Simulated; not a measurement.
# Cl6Br2Rb2, a composed functional: a self-consistent calculation at fixed positions

Program: an electronic-structure code (development build), plane waves with its own PAW datasets. The cell is a crystal's, with a point defect. It was generated, and needn't be a real material.

## Input

Lengths are in Å, energies in eV and positions fractional. Keys for the starting density, mixing and convergence are left out.

```yaml
crystal:
  lattice:
    - [3.824514, 6.500884, -0.038599]
    - [-3.914398, 6.552779, -0.0363]
    - [-0.001931, -0.036322, 6.161191]
  atoms:
    - { symbol: Cl, position: [0.014956, 0.974237, 0.014483] }
    - { symbol: Br, position: [0.995469, 0.024088, 0.50353] }
    - { symbol: Cl, position: [0.184807, 0.142206, 0.258966] }
    - { symbol: Br, position: [0.819468, 0.35599, 0.773783] }
    - { symbol: Cl, position: [0.682011, 0.14543, 0.241591] }
    - { symbol: Cl, position: [0.855806, 0.828341, 0.759114] }
    - { symbol: Cl, position: [0.179069, 0.675152, 0.208144] }
    - { symbol: Cl, position: [0.340097, 0.826353, 0.730348] }
    - { symbol: Rb, position: [0.34899, 0.335512, 0.744797] }
    - { symbol: Rb, position: [0.675355, 0.655557, 0.258791] }
kpoints:
  mp_grid: { grid: [3, 3, 3], shift: [0.5, 0.5, 0.0] }
magnetization:
  spin_polarized: false
scf:
  occupations: { method: fermi_dirac }
  lower_state_search: "off"
hamiltonian:
  pseudopotentials: { kind: paw }
  xc: { exchange: r2scan, correlation: pbe }
total_charge: -1
basis:
  ecutwfc: 500
```

## Result

- Free energy: -18642.7990 eV per cell, -1864.2799 eV per atom (its zero depends on the PAW datasets)
- Energy extrapolated to zero smearing: -18642.6285 eV per cell
- Valence electrons: 75
- k-points at the start of the run: 14
- Spin: not polarised

Electrons near each atom are the smooth valence density's integral over a sphere (radii in Å: Cl 1.28, Br 1.40, Rb 1.40). The spheres may overlap, only waves up to 11 Å⁻¹ are summed, and the values aren't ionic charges.

| Atom | Electrons |
|---|---|
| Cl 1 | 6.17 |
| Br 2 | 5.94 |
| Cl 3 | 6.17 |
| Br 4 | 6.08 |
| Cl 5 | 6.19 |
| Cl 6 | 6.17 |
| Cl 7 | 6.17 |
| Cl 8 | 6.17 |
| Rb 9 | 7.45 |
| Rb 10 | 7.45 |

Long-wave Fourier components of the smooth valence density, as its integral over the cell times exp(-iG·r), in electrons:

| h k l | d, Å | Re | Im |
|---|---|---|---|
| 0 1 0 | 6.697 | 10.8 | 1.96 |
| 1 0 0 | 6.617 | 9.66 | -0.34 |
| 1 1 0 | 6.526 | 12.2 | -0.13 |
| 0 0 1 | 6.161 | 1.69 | -0.49 |
| 0 1 -1 | 4.546 | -1.54 | 4.10 |
| 1 0 -1 | 4.524 | 0.33 | 0.76 |
| 0 1 1 | 4.522 | 0.46 | -0.66 |
| 1 1 -1 | 4.506 | 4.44 | 3.02 |
| 1 0 1 | 4.495 | 3.58 | -0.78 |
| 1 1 1 | 4.454 | -0.92 | 2.47 |
| 1 -1 0 | 3.869 | 10.0 | -3.00 |
| 1 2 0 | 3.815 | 10.1 | 1.89 |
| 2 1 0 | 3.771 | 8.96 | -0.69 |
| 0 2 0 | 3.348 | -6.85 | -0.96 |

This state isn't known to be the ground state.
